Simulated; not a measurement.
# In2Fe2O6, PBE: a self-consistent calculation at fixed positions

Program: an electronic-structure code (development build), plane waves with its own PAW datasets. The cell is strained, with displaced atoms. It was generated, and needn't be a real material.

## Input

Lengths are in Å, energies in eV and positions fractional. Keys for the starting density, mixing and convergence are left out.

```yaml
crystal:
  lattice:
    - [3.217968, 0.018579, -0.120135]
    - [-1.592894, 2.842814, 0.009645]
    - [-0.439629, -0.213063, 12.258453]
  atoms:
    - { symbol: In, position: [0.012054, 0.009551, 0.000397] }
    - { symbol: In, position: [0.002346, 0.997335, 0.499134] }
    - { symbol: Fe, position: [0.674442, 0.343433, 0.249734] }
    - { symbol: Fe, position: [0.34317, 0.674992, 0.749044] }
    - { symbol: O, position: [0.659643, 0.331526, 0.082825] }
    - { symbol: O, position: [0.3215, 0.661046, 0.58342] }
    - { symbol: O, position: [0.665008, 0.315938, 0.418965] }
    - { symbol: O, position: [0.340412, 0.667587, 0.917217] }
    - { symbol: O, position: [0.003961, 0.999614, 0.251209] }
    - { symbol: O, position: [0.988785, 0.001274, 0.748741] }
kpoints:
  mp_grid: { grid: [6, 6, 2], shift: [0.0, 0.0, 0.0] }
magnetization:
  spin_polarized: false
scf:
  occupations: { method: fermi_dirac }
  lower_state_search: "off"
hamiltonian:
  pseudopotentials: { kind: paw }
  xc: pbe
basis:
  ecutwfc: 420
```

## Result

- Free energy: -23557.7510 eV per cell, -2355.7751 eV per atom (its zero depends on the PAW datasets)
- Energy extrapolated to zero smearing: -23557.5842 eV per cell
- Valence electrons: 94
- k-points at the start of the run: 40
- Spin: not polarised

Electrons near each atom are the smooth valence density's integral over a sphere (radii in Å: In 1.40, Fe 1.40, O 0.95). The spheres may overlap, only waves up to 11 Å⁻¹ are summed, and the values aren't ionic charges.

| Atom | Electrons |
|---|---|
| In 1 | 11.87 |
| In 2 | 11.88 |
| Fe 3 | 16.33 |
| Fe 4 | 16.37 |
| O 5 | 5.73 |
| O 6 | 5.73 |
| O 7 | 5.73 |
| O 8 | 5.72 |
| O 9 | 5.68 |
| O 10 | 5.68 |

Long-wave Fourier components of the smooth valence density, as its integral over the cell times exp(-iG·r), in electrons:

| h k l | d, Å | Re | Im |
|---|---|---|---|
| 0 0 1 | 12.228 | -0.18 | -0.02 |
| 0 0 2 | 6.114 | -6.51 | -0.25 |
| 0 0 3 | 4.076 | 0.29 | -0.20 |
| 0 0 4 | 3.057 | 38.2 | 0.57 |
| 0 1 0 | 2.851 | 3.59 | 0.00 |
| 1 0 0 | 2.810 | 3.01 | 0.00 |
| 0 1 -1 | 2.798 | 25.9 | -1.07 |
| 1 0 -1 | 2.788 | -26.2 | 0.73 |
| 1 -1 0 | 2.787 | 3.16 | 0.00 |
| 0 1 1 | 2.755 | -26.2 | 0.38 |
| 1 -1 -1 | 2.745 | 27.0 | -0.02 |
| 1 0 1 | 2.691 | 24.5 | -1.19 |
| 1 -1 1 | 2.690 | -25.4 | -0.07 |
| 1 0 -2 | 2.635 | 12.0 | -1.25 |

This state isn't known to be the ground state.
